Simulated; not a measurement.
# NiO, PBE0: a self-consistent calculation at fixed positions

Program: an electronic-structure code (development build), plane waves with its own PAW datasets. The cell is a known structure type with other elements put in, at an estimated volume. It was generated, and needn't be a real material.

## Input

Lengths are in Å, energies in eV and positions fractional. Keys for the starting density, mixing and convergence are left out.

```yaml
crystal:
  lattice:
    - [0.0, 2.04571, 2.04571]
    - [2.04571, 0.0, 2.04571]
    - [2.04571, 2.04571, 0.0]
  atoms:
    - { symbol: Ni, position: [0.0, 0.0, 0.0], spin: 2.0 }
    - { symbol: O, position: [0.5, 0.5, 0.5] }
kpoints:
  mp_grid: { grid: [7, 7, 7], shift: [0, 0, 0] }
magnetization:
  spin_polarized: true
scf:
  occupations: { method: fermi_dirac }
hamiltonian:
  pseudopotentials: { kind: paw }
  xc: pbe0
basis:
  ecutwfc: 420
```

## Result

- Free energy: -6405.3650 eV per cell, -3202.6825 eV per atom (its zero depends on the PAW datasets)
- Energy extrapolated to zero smearing: -6405.3650 eV per cell
- Valence electrons: 24
- k-points at the start of the run: 20
- Spin: collinear
- Total spin moment of the cell: about 2.0 μB

Electrons near each atom are the smooth valence density's integral over a sphere (radii in Å: Ni 1.38, O 0.95). The spheres may overlap, only waves up to 11 Å⁻¹ are summed, and the values aren't ionic charges. The spin moments are the program's own, from other spheres that don't overlap.

| Atom | Electrons | Spin moment, μB |
|---|---|---|
| Ni 1 | 17.88 | 1.71 |
| O 2 | 5.80 | 0.25 |

Long-wave Fourier components of the smooth valence density, as its integral over the cell times exp(-iG·r), in electrons:

| h k l | d, Å | Re | Im |
|---|---|---|---|
| 0 0 1 | 2.362 | 8.12 | 0.00 |
| 0 1 0 | 2.362 | 8.12 | 0.00 |
| 1 0 0 | 2.362 | 8.12 | 0.00 |
| 1 1 1 | 2.362 | 8.12 | 0.00 |
| 0 1 1 | 2.046 | 13.8 | 0.00 |
| 1 0 1 | 2.046 | 13.8 | 0.00 |
| 1 1 0 | 2.046 | 13.8 | 0.00 |
| 0 1 -1 | 1.446 | 9.19 | 0.00 |
| 1 0 -1 | 1.446 | 9.19 | 0.00 |
| 1 1 2 | 1.446 | 9.19 | 0.00 |
| 1 2 1 | 1.446 | 9.19 | 0.00 |
| 1 -1 0 | 1.446 | 9.19 | 0.00 |
| 2 1 1 | 1.446 | 9.19 | 0.00 |
| 0 1 2 | 1.234 | 4.88 | 0.00 |

This state isn't known to be the ground state.
